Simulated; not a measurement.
# Y4Mg2S8, r2SCAN: a self-consistent calculation at fixed positions

Program: an electronic-structure code (development build), plane waves with its own PAW datasets. The cell is a known structure type with other elements put in, at an estimated volume. It was generated, and needn't be a real material.

## Input

Lengths are in Å, energies in eV and positions fractional. Keys for the starting density, mixing and convergence are left out.

```yaml
crystal:
  lattice:
    - [0.0, 5.654255, 5.654255]
    - [5.654255, 0.0, 5.654255]
    - [5.654255, 5.654255, 0.0]
  atoms:
    - { symbol: "Y", position: [0.625, 0.625, 0.625] }
    - { symbol: "Y", position: [0.125, 0.625, 0.625] }
    - { symbol: "Y", position: [0.625, 0.625, 0.125] }
    - { symbol: "Y", position: [0.625, 0.125, 0.625] }
    - { symbol: Mg, position: [0.0, 0.0, 0.0] }
    - { symbol: Mg, position: [0.25, 0.25, 0.25] }
    - { symbol: S, position: [0.377, 0.377, 0.377] }
    - { symbol: S, position: [0.381, 0.873, 0.873] }
    - { symbol: S, position: [0.377, 0.377, 0.869] }
    - { symbol: S, position: [0.873, 0.381, 0.873] }
    - { symbol: S, position: [0.869, 0.377, 0.377] }
    - { symbol: S, position: [0.873, 0.873, 0.873] }
    - { symbol: S, position: [0.377, 0.869, 0.377] }
    - { symbol: S, position: [0.873, 0.873, 0.381] }
kpoints:
  mp_grid: { grid: [3, 3, 3], shift: [0.0, 0.0, 0.0] }
magnetization:
  spin_polarized: false
scf:
  occupations: { method: fermi_dirac }
  lower_state_search: "off"
hamiltonian:
  pseudopotentials: { kind: paw }
  xc: r2scan
basis:
  ecutwfc: 500
```

## Result

- Free energy: -26568.6235 eV per cell, -1897.7588 eV per atom (its zero depends on the PAW datasets)
- Energy extrapolated to zero smearing: -26568.6235 eV per cell
- Valence electrons: 112
- k-points at the start of the run: 4
- Spin: not polarised

Electrons near each atom are the smooth valence density's integral over a sphere (radii in Å: Y 1.40, Mg 1.40, S 1.32). The spheres may overlap, only waves up to 11 Å⁻¹ are summed, and the values aren't ionic charges.

| Atom | Electrons |
|---|---|
| Y 1 | 8.71 |
| Y 2 | 8.71 |
| Y 3 | 8.71 |
| Y 4 | 8.71 |
| Mg 5 | 8.91 |
| Mg 6 | 8.91 |
| S 7 | 5.41 |
| S 8 | 5.41 |
| S 9 | 5.41 |
| S 10 | 5.41 |
| S 11 | 5.41 |
| S 12 | 5.41 |
| S 13 | 5.41 |
| S 14 | 5.41 |

Long-wave Fourier components of the smooth valence density, as its integral over the cell times exp(-iG·r), in electrons:

| h k l | d, Å | Re | Im |
|---|---|---|---|
| 0 0 1 | 6.529 | -4.22 | 4.22 |
| 0 1 0 | 6.529 | -4.22 | 4.22 |
| 1 0 0 | 6.529 | -4.22 | 4.22 |
| 1 1 1 | 6.529 | -4.22 | -4.22 |
| 0 1 -1 | 3.998 | 15.5 | 0.00 |
| 1 0 -1 | 3.998 | 15.5 | 0.00 |
| 1 1 2 | 3.998 | 15.5 | 0.00 |
| 1 2 1 | 3.998 | 15.5 | 0.00 |
| 1 -1 0 | 3.998 | 15.5 | 0.00 |
| 2 1 1 | 3.998 | 15.5 | 0.00 |
| 0 1 2 | 3.410 | 15.6 | 15.6 |
| 0 2 1 | 3.410 | 15.6 | 15.6 |
| 1 0 2 | 3.410 | 15.6 | 15.6 |
| 1 1 -1 | 3.410 | 15.6 | -15.6 |

This state isn't known to be the ground state.
